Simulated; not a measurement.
# Cl12Ru4, a composed functional: a self-consistent calculation at fixed positions

Program: an electronic-structure code (development build), plane waves with its own PAW datasets. The cell is strained, with displaced atoms. It was generated, and needn't be a real material.

## Input

Lengths are in Å, energies in eV and positions fractional. Keys for the starting density, mixing and convergence are left out.

```yaml
crystal:
  lattice:
    - [11.00109, -0.060218, -0.125342]
    - [-0.032079, 5.784389, -0.03133]
    - [-0.072366, -0.033955, 6.195969]
  atoms:
    - { symbol: Cl, position: [0.580132, 0.274661, 0.582] }
    - { symbol: Cl, position: [0.88161, 0.27938, 0.58457] }
    - { symbol: Cl, position: [0.101919, 0.747813, 0.389164] }
    - { symbol: Cl, position: [0.402865, 0.760066, 0.42346] }
    - { symbol: Ru, position: [0.239892, 0.988026, 0.265881] }
    - { symbol: Ru, position: [0.240842, 0.474993, 0.235227] }
    - { symbol: Ru, position: [0.738517, 0.005415, 0.723077] }
    - { symbol: Ru, position: [0.764783, 0.557047, 0.738465] }
    - { symbol: Cl, position: [0.41753, 0.304672, 0.105571] }
    - { symbol: Cl, position: [0.091202, 0.270155, 0.098711] }
    - { symbol: Cl, position: [0.895896, 0.771889, 0.905549] }
    - { symbol: Cl, position: [0.608624, 0.743095, 0.934573] }
    - { symbol: Cl, position: [0.258092, 0.242479, 0.570295] }
    - { symbol: Cl, position: [0.747866, 0.725952, 0.422589] }
    - { symbol: Cl, position: [0.259761, 0.772984, 0.894736] }
    - { symbol: Cl, position: [0.781595, 0.279936, 0.066067] }
kpoints:
  mp_grid: { grid: [2, 3, 3], shift: [0.5, 0.5, 0.0] }
magnetization:
  spin_polarized: false
scf:
  occupations: { method: methfessel_paxton, width: 0.0131 }
  lower_state_search: "off"
hamiltonian:
  pseudopotentials: { kind: paw }
  xc: { exchange: pbe, correlation: lyp }
basis:
  ecutwfc: 420
```

## Result

- Free energy: -36479.5373 eV per cell, -2279.9711 eV per atom (its zero depends on the PAW datasets)
- Energy extrapolated to zero smearing: -36479.5372 eV per cell
- Valence electrons: 148
- k-points at the start of the run: 9
- Spin: not polarised

Electrons near each atom are the smooth valence density's integral over a sphere (radii in Å: Cl 1.28, Ru 1.40). The spheres may overlap, only waves up to 11 Å⁻¹ are summed, and the values aren't ionic charges.

| Atom | Electrons |
|---|---|
| Cl 1 | 6.11 |
| Cl 2 | 6.28 |
| Cl 3 | 6.31 |
| Cl 4 | 6.14 |
| Ru 5 | 15.00 |
| Ru 6 | 15.09 |
| Ru 7 | 14.91 |
| Ru 8 | 15.44 |
| Cl 9 | 6.15 |
| Cl 10 | 6.30 |
| Cl 11 | 6.34 |
| Cl 12 | 6.17 |
| Cl 13 | 6.16 |
| Cl 14 | 6.28 |
| Cl 15 | 6.08 |
| Cl 16 | 6.11 |

Long-wave Fourier components of the smooth valence density, as the integral over the cell of the density times exp(-iG·r), in electrons:

| h k l | d, Å | Re | Im |
|---|---|---|---|
| 1 0 0 | 10.998 | 1.41 | 1.06 |
| 0 0 1 | 6.194 | -4.10 | -1.06 |
| 0 1 0 | 5.784 | -3.62 | 3.63 |
| 2 0 0 | 5.499 | -60.2 | 1.00 |
| 1 0 -1 | 5.452 | 58.1 | 0.90 |
| 1 0 1 | 5.345 | -53.4 | -3.30 |
| 1 -1 0 | 5.143 | 4.12 | -1.70 |
| 1 1 0 | 5.096 | -5.65 | -1.89 |
| 0 1 -1 | 4.251 | 1.97 | -2.24 |
| 0 1 1 | 4.204 | -9.19 | 2.73 |
| 2 0 -1 | 4.161 | 9.25 | 2.65 |
| 2 0 1 | 4.066 | -1.27 | -2.16 |
| 2 -1 0 | 4.008 | -2.87 | 1.05 |
| 1 1 -1 | 3.975 | 0.44 | 4.61 |

This state isn't known to be the ground state.
